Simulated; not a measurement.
# Sb2Na2Ti2O, PBE with spin-orbit coupling: a self-consistent calculation at fixed positions

Program: an electronic-structure code (development build), plane waves with its own PAW datasets. The cell matches entry 1521710 of the Crystallography Open Database, at 0.982 times its volume per atom.

## Input

Lengths are in Å, energies in eV and positions fractional. Keys for the starting density, mixing and convergence are left out.

```yaml
crystal:
  lattice:
    - [0.0, 4.127526, 0.0]
    - [4.127526, 0.0, 0.0]
    - [2.063763, 2.063763, -8.228973]
  atoms:
    - { symbol: Sb, position: [0.12149, 0.12149, 0.75702] }
    - { symbol: Sb, position: [0.87851, 0.87851, 0.24298] }
    - { symbol: Na, position: [0.3188, 0.3188, 0.3624] }
    - { symbol: Na, position: [0.6812, 0.6812, 0.6376] }
    - { symbol: Ti, position: [0.5, 0.0, 0.0], spin: 1, spin_axis: [0.23637, 0.23637, -0.94248] }
    - { symbol: Ti, position: [0.0, 0.5, 0.0], spin: 1, spin_axis: [0.23637, 0.23637, -0.94248] }
    - { symbol: O, position: [0.5, 0.5, 0.0] }
kpoints:
  mp_grid: { grid: [5, 5, 3], shift: [0.5, 0.5, 0.5] }
magnetization:
  noncollinear: true
  spin_orbit: true
scf:
  occupations: { method: fermi_dirac, width: 0.0797 }
hamiltonian:
  pseudopotentials: { kind: paw_fr }
  xc: pbe
basis:
  ecutwfc: 420
```

## Result

- Free energy: -21518.7777 eV per cell, -3074.1111 eV per atom (its zero depends on the PAW datasets)
- Energy extrapolated to zero smearing: -21518.7411 eV per cell
- Valence electrons: 78
- k-points at the start of the run: 24
- Spin: spinor wavefunctions, with every site's spin moment under 0.01 μB

Electrons near each atom are the smooth valence density's integral over a sphere (radii in Å: Sb 1.40, Na 1.40, Ti 1.40, O 0.95). The spheres may overlap, only waves up to 11 Å⁻¹ are summed, and the values aren't ionic charges.

| Atom | Electrons |
|---|---|
| Sb 1 | 13.29 |
| Sb 2 | 13.29 |
| Na 3 | 8.31 |
| Na 4 | 8.31 |
| Ti 5 | 11.10 |
| Ti 6 | 11.10 |
| O 7 | 5.72 |

Long-wave Fourier components of the smooth valence density, as its integral over the cell times exp(-iG·r), in electrons:

| h k l | d, Å | Re | Im |
|---|---|---|---|
| 0 0 1 | 8.229 | 18.1 | 0.00 |
| 0 0 2 | 4.114 | -1.57 | 0.00 |
| 0 1 0 | 4.003 | 4.63 | 0.00 |
| 0 1 1 | 4.003 | 4.63 | 0.00 |
| 1 0 0 | 4.003 | 4.63 | 0.00 |
| 1 0 1 | 4.003 | 4.63 | 0.00 |
| 0 1 2 | 3.298 | -4.04 | 0.00 |
| 0 1 -1 | 3.298 | -4.04 | 0.00 |
| 1 0 2 | 3.298 | -4.04 | 0.00 |
| 1 0 -1 | 3.298 | -4.04 | 0.00 |
| 1 1 1 | 2.919 | 20.7 | 0.00 |
| 1 -1 0 | 2.919 | 20.7 | 0.00 |
| 1 1 0 | 2.751 | -16.9 | 0.00 |
| 1 1 2 | 2.751 | -16.9 | 0.00 |

This state isn't known to be the ground state.
